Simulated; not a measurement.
# S2Pb, PBE: a self-consistent calculation at fixed positions

Program: an electronic-structure code (development build), plane waves with its own PAW datasets. The cell is a known structure type with other elements put in, at an estimated volume. It was generated, and needn't be a real material.

## Input

Lengths are in Å, energies in eV and positions fractional. Keys for the starting density, mixing and convergence are left out.

```yaml
crystal:
  lattice:
    - [1.838514, 3.184395, 0.0]
    - [-1.838514, 3.184395, 0.0]
    - [0.0, 0.0, 5.491014]
  atoms:
    - { symbol: S, position: [0.6667, 0.6666, 0.2729] }
    - { symbol: S, position: [0.3333, 0.3334, 0.7271] }
    - { symbol: Pb, position: [0.0, 0.0, 0.0] }
kpoints:
  mp_grid: { grid: [6, 6, 4], shift: [0.0, 0.0, 0.5] }
magnetization:
  spin_polarized: false
scf:
  occupations: { method: fermi_dirac }
  lower_state_search: "off"
hamiltonian:
  pseudopotentials: { kind: paw }
  xc: pbe
basis:
  ecutwfc: 420
```

## Result

- Free energy: -13710.0426 eV per cell, -4570.0142 eV per atom (its zero depends on the PAW datasets)
- Energy extrapolated to zero smearing: -13710.0381 eV per cell
- Valence electrons: 26
- k-points at the start of the run: 42
- Spin: not polarised

Electrons near each atom are the smooth valence density's integral over a sphere (radii in Å: S 1.32, Pb 1.40). The spheres may overlap, only waves up to 11 Å⁻¹ are summed, and the values aren't ionic charges.

| Atom | Electrons |
|---|---|
| S 1 | 5.30 |
| S 2 | 5.30 |
| Pb 3 | 12.13 |

Long-wave Fourier components of the smooth valence density, as the integral over the cell of the density times exp(-iG·r), in electrons:

| h k l | d, Å | Re | Im |
|---|---|---|---|
| 0 0 1 | 5.491 | 9.83 | 0.00 |
| 0 1 0 | 3.184 | 4.99 | 0.00 |
| 1 1 0 | 3.184 | 4.99 | 0.00 |
| 1 0 0 | 3.184 | 4.99 | 0.00 |
| 0 1 1 | 2.755 | 11.0 | 0.00 |
| 0 1 -1 | 2.755 | 3.23 | 0.00 |
| 1 1 1 | 2.755 | 3.23 | 0.00 |
| 1 1 -1 | 2.755 | 11.0 | 0.00 |
| 1 0 1 | 2.755 | 11.0 | 0.00 |
| 1 0 -1 | 2.755 | 3.23 | 0.00 |
| 0 0 2 | 2.745 | 2.55 | 0.00 |
| 0 1 2 | 2.079 | 5.18 | 0.00 |
| 0 1 -2 | 2.079 | 5.89 | 0.00 |
| 1 0 2 | 2.079 | 5.18 | 0.00 |

This state isn't known to be the ground state.
